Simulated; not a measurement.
# Mg4Gd2, PBE with spin-orbit coupling: a self-consistent calculation at fixed positions

Program: an electronic-structure code (development build), plane waves with its own PAW datasets. The cell matches entry 1523326 of the Crystallography Open Database, at 1.008 times its volume per atom.

## Input

Lengths are in Å, energies in eV and positions fractional. Keys for the starting density, mixing and convergence are left out.

```yaml
crystal:
  lattice:
    - [0.0, 4.28673351, 4.28673351]
    - [4.28673351, 0.0, 4.28673351]
    - [4.28673351, 4.28673351, 0.0]
  atoms:
    - { symbol: Mg, position: [0.625, 0.625, 0.625] }
    - { symbol: Mg, position: [0.125, 0.625, 0.625] }
    - { symbol: Mg, position: [0.625, 0.625, 0.125] }
    - { symbol: Mg, position: [0.625, 0.125, 0.625] }
    - { symbol: Gd, position: [0.0, 0.0, 0.0], spin: 7, spin_axis: [-0.74896, 0.56212, -0.35084] }
    - { symbol: Gd, position: [0.25, 0.25, 0.25], spin: 7, spin_axis: [-0.74896, 0.56212, -0.35084] }
kpoints:
  mp_grid: { grid: [4, 4, 4], shift: [0.0, 0.0, 0.0] }
magnetization:
  noncollinear: true
  spin_orbit: true
scf:
  occupations: { method: fermi_dirac, width: 0.1141 }
hamiltonian:
  pseudopotentials: { kind: paw_fr }
  xc: pbe
basis:
  ecutwfc: 420
```

## Result

- Free energy: -26380.8067 eV per cell, -4396.8011 eV per atom (its zero depends on the PAW datasets)
- Energy extrapolated to zero smearing: -26380.6134 eV per cell
- Valence electrons: 76
- k-points at the start of the run: 36
- Spin: spinor wavefunctions
- Total spin moment of the cell: about (-11.6, 8.7, -5.4) μB

Electrons near each atom are the smooth valence density's integral over a sphere (radii in Å: Mg 1.40, Gd 1.40). The spheres may overlap, only waves up to 11 Å⁻¹ are summed, and the values aren't ionic charges. The spin moments are the program's own, under a smooth weight round each atom that overlaps its neighbours', so an atom can show some of a neighbour's spin and they needn't add up to the total.

| Atom | Electrons | Spin moment (x, y, z), μB |
|---|---|---|
| Mg 1 | 8.95 | -0.02, 0.01, -0.01 |
| Mg 2 | 8.95 | -0.02, 0.01, -0.01 |
| Mg 3 | 8.95 | -0.02, 0.01, -0.01 |
| Mg 4 | 8.95 | -0.02, 0.01, -0.01 |
| Gd 5 | 15.67 | -5.04, 3.79, -2.36 |
| Gd 6 | 15.67 | -5.04, 3.79, -2.36 |

Long-wave Fourier components of the smooth valence density, as its integral over the cell times exp(-iG·r), in electrons:

| h k l | d, Å | Re | Im |
|---|---|---|---|
| 0 0 1 | 4.950 | 2.12 | -2.12 |
| 0 1 0 | 4.950 | 2.12 | -2.12 |
| 1 0 0 | 4.950 | 2.12 | -2.12 |
| 1 1 1 | 4.950 | 2.12 | 2.12 |
| 0 1 -1 | 3.031 | 20.8 | 0.00 |
| 1 0 -1 | 3.031 | 20.8 | 0.00 |
| 1 1 2 | 3.031 | 20.8 | 0.00 |
| 1 2 1 | 3.031 | 20.8 | 0.00 |
| 1 -1 0 | 3.031 | 20.8 | 0.00 |
| 2 1 1 | 3.031 | 20.8 | 0.00 |
| 0 1 2 | 2.585 | 18.4 | 18.4 |
| 0 2 1 | 2.585 | 18.4 | 18.4 |
| 1 0 2 | 2.585 | 18.4 | 18.4 |
| 1 1 -1 | 2.585 | 18.4 | -18.4 |

This state isn't known to be the ground state.
